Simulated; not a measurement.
# Ga, r2SCAN: a self-consistent calculation at fixed positions

Program: an electronic-structure code (development build), plane waves with its own PAW datasets. The system is an isolated atom, molecule or cluster in a periodic box.

## Input

Lengths are in Å, energies in eV and positions fractional. Keys for the starting density, mixing and convergence are left out.

```yaml
crystal:
  lattice:
    - [8.927141, 0.0, 0.0]
    - [0.0, 11.324495, 0.0]
    - [0.0, 0.0, 11.169496]
  atoms:
    - { symbol: Ga, position: [0.32771, 0.950174, 0.555297] }
kpoints:
  mp_grid: { grid: [1, 1, 1], shift: [0.0, 0.0, 0.0] }
magnetization:
  spin_polarized: false
scf:
  occupations: { method: fermi_dirac }
  lower_state_search: "off"
hamiltonian:
  pseudopotentials: { kind: paw }
  xc: r2scan
basis:
  ecutwfc: 500
```

## Result

- Free energy: -3787.1363 eV per cell, -3787.1363 eV per atom (its zero depends on the PAW datasets)
- Energy extrapolated to zero smearing: -3787.0029 eV per cell
- Valence electrons: 13
- k-points at the start of the run: 1
- Spin: not polarised

Electrons near each atom are the smooth valence density's integral over a sphere (radii in Å: Ga 1.40). The spheres may overlap, only waves up to 11 Å⁻¹ are summed, and the values aren't ionic charges.

| Atom | Electrons |
|---|---|
| Ga 1 | 11.48 |

Long-wave Fourier components of the smooth valence density, as its integral over the cell times exp(-iG·r), in electrons:

| h k l | d, Å | Re | Im |
|---|---|---|---|
| 0 1 0 | 11.325 | 11.9 | 3.85 |
| 0 0 1 | 11.169 | -11.8 | 4.26 |
| 1 0 0 | 8.927 | -5.77 | -10.9 |
| 0 1 1 | 7.952 | -12.1 | 0.41 |
| 0 1 -1 | 7.952 | -9.54 | -7.41 |
| 1 1 0 | 7.011 | -2.07 | -11.7 |
| 1 -1 0 | 7.011 | -8.54 | -8.28 |
| 1 0 1 | 6.973 | 8.82 | 7.97 |
| 1 0 -1 | 6.973 | 1.67 | 11.8 |
| 1 1 1 | 5.938 | 5.75 | 9.98 |
| 1 1 -1 | 5.938 | -1.97 | 11.3 |
| 1 -1 1 | 5.938 | 10.5 | 4.72 |
| 1 -1 -1 | 5.938 | 5.05 | 10.3 |
| 0 2 0 | 5.662 | 9.20 | 6.65 |

This state isn't known to be the ground state.
